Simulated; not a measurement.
# TmPt3, PBE: a self-consistent calculation at fixed positions

Program: an electronic-structure code (development build), plane waves with its own PAW datasets. The cell is strained, with displaced atoms. It was generated, and needn't be a real material.

## Input

Lengths are in Å, energies in eV and positions fractional. Keys for the starting density, mixing and convergence are left out.

```yaml
crystal:
  lattice:
    - [4.130354, -0.002662, 0.038869]
    - [-0.002662, 4.136269, -0.046666]
    - [0.038869, -0.046666, 4.12371]
  atoms:
    - { symbol: Tm, position: [0.001845, 0.020734, 0.95784] }
    - { symbol: Pt, position: [0.036835, 0.505138, 0.478453] }
    - { symbol: Pt, position: [0.448816, 0.014474, 0.445754] }
    - { symbol: Pt, position: [0.501142, 0.518548, 0.027555] }
kpoints:
  mp_grid: { grid: [4, 4, 5], shift: [0.0, 0.0, 0.0] }
magnetization:
  spin_polarized: true
scf:
  occupations: { method: fermi_dirac }
hamiltonian:
  pseudopotentials: { kind: paw }
  xc: pbe
basis:
  ecutwfc: 420
```

## Result

- Free energy: -50483.3241 eV per cell, -12620.8310 eV per atom (its zero depends on the PAW datasets)
- Energy extrapolated to zero smearing: -50483.1814 eV per cell
- Valence electrons: 77
- k-points at the start of the run: 42
- Spin: collinear
- Total spin moment of the cell: about 1.8 μB

Electrons near each atom are the smooth valence density's integral over a sphere (radii in Å: Tm 1.40, Pt 1.40). The spheres may overlap, only waves up to 11 Å⁻¹ are summed, and the values aren't ionic charges. The spin moments are the program's own, from other spheres that don't overlap.

| Atom | Electrons | Spin moment, μB |
|---|---|---|
| Tm 1 | 21.05 | 1.64 |
| Pt 2 | 17.03 | 0.05 |
| Pt 3 | 17.06 | 0.06 |
| Pt 4 | 17.01 | 0.05 |

Long-wave Fourier components of the smooth valence density, as its integral over the cell times exp(-iG·r), in electrons:

| h k l | d, Å | Re | Im |
|---|---|---|---|
| 0 1 0 | 4.136 | 4.57 | -1.60 |
| 1 0 0 | 4.130 | 5.03 | -7.57 |
| 0 0 1 | 4.122 | 4.76 | -3.93 |
| 0 1 -1 | 2.953 | 4.50 | -3.88 |
| 1 0 1 | 2.945 | 2.33 | 13.4 |
| 1 -1 0 | 2.924 | 5.78 | 0.81 |
| 1 1 0 | 2.921 | 5.26 | -3.20 |
| 1 0 -1 | 2.890 | 5.12 | -2.37 |
| 0 1 1 | 2.887 | 5.42 | 3.52 |
| 1 -1 1 | 2.418 | 35.7 | 9.82 |
| 1 1 -1 | 2.386 | 36.7 | -9.05 |
| 1 1 1 | 2.380 | 36.5 | 2.66 |
| 1 -1 -1 | 2.353 | 36.9 | -1.74 |
| 0 2 0 | 2.068 | 31.5 | -6.28 |

This state isn't known to be the ground state. An open f shell has many self-consistent states, and a run often ends in a higher one.
